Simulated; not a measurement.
# W13, revPBE: a self-consistent calculation at fixed positions

Program: an electronic-structure code (development build), plane waves with its own PAW datasets. The cell is a slab in vacuum. It was generated, and needn't be a real material.

## Input

Lengths are in Å, energies in eV and positions fractional. Keys for the starting density, mixing and convergence are left out.

```yaml
crystal:
  lattice:
    - [2.779939, 0.0, 0.0]
    - [-0.787424, 2.634893, 0.0]
    - [0.0, 0.0, 44.42195135]
  atoms:
    - { symbol: W, position: [0.733973, 0.215852, 0.19134684] }
    - { symbol: W, position: [0.267684, 0.714569, 0.24063326] }
    - { symbol: W, position: [0.782298, 0.225628, 0.29118787] }
    - { symbol: W, position: [0.257531, 0.727746, 0.34164986] }
    - { symbol: W, position: [0.817399, 0.208281, 0.39800807] }
    - { symbol: W, position: [0.318072, 0.744482, 0.44836994] }
    - { symbol: W, position: [0.851318, 0.18835, 0.49674611] }
    - { symbol: W, position: [0.385294, 0.679962, 0.55038273] }
    - { symbol: W, position: [0.819432, 0.086312, 0.60359969] }
    - { symbol: W, position: [0.380446, 0.615317, 0.65497277] }
    - { symbol: W, position: [0.931517, 0.143219, 0.70804789] }
    - { symbol: W, position: [0.405663, 0.637062, 0.75633311] }
    - { symbol: W, position: [0.921893, 0.111125, 0.80865316] }
kpoints:
  mp_grid: { grid: [7, 7, 1], shift: [0.5, 0.5, 0.0] }
magnetization:
  spin_polarized: false
scf:
  occupations: { method: fermi_dirac }
  lower_state_search: "off"
hamiltonian:
  pseudopotentials: { kind: paw }
  xc: revpbe
efield:
  axis: 3
  dipole_correction: true
basis:
  ecutwfc: 420
```

## Result

- Free energy: -135116.6166 eV per cell, -10393.5859 eV per atom (its zero depends on the PAW datasets)
- Energy extrapolated to zero smearing: -135116.4812 eV per cell
- Valence electrons: 182
- k-points at the start of the run: 25
- Spin: not polarised

Electrons near each atom are the smooth valence density's integral over a sphere (radii in Å: W 1.40). The spheres may overlap, only waves up to 11 Å⁻¹ are summed, and the values aren't ionic charges.

| Atom | Electrons |
|---|---|
| W 1 | 12.41 |
| W 2 | 12.61 |
| W 3 | 12.58 |
| W 4 | 12.45 |
| W 5 | 12.46 |
| W 6 | 12.65 |
| W 7 | 12.57 |
| W 8 | 12.44 |
| W 9 | 12.50 |
| W 10 | 12.49 |
| W 11 | 12.59 |
| W 12 | 12.59 |
| W 13 | 12.32 |

Long-wave Fourier components of the smooth valence density, as its integral over the cell times exp(-iG·r), in electrons:

| h k l | d, Å | Re | Im |
|---|---|---|---|
| 0 0 1 | 44.422 | -73.9 | -0.45 |
| 0 0 2 | 22.211 | -39.0 | -0.20 |
| 0 0 3 | 14.807 | -1.79 | -0.29 |
| 0 0 4 | 11.105 | 21.6 | 2.00 |
| 0 0 5 | 8.884 | 14.5 | -2.24 |
| 0 0 6 | 7.404 | -0.66 | 1.99 |
| 0 0 7 | 6.346 | -9.70 | -3.08 |
| 0 0 8 | 5.553 | -11.0 | 2.22 |
| 0 0 9 | 4.936 | -0.57 | 1.86 |
| 0 0 10 | 4.442 | 8.47 | -3.04 |
| 0 0 11 | 4.038 | 8.92 | -1.20 |
| 0 0 12 | 3.702 | 1.36 | 4.33 |
| 0 0 13 | 3.417 | -9.66 | -3.24 |
| 0 0 14 | 3.173 | -10.0 | 2.71 |

This state isn't known to be the ground state.
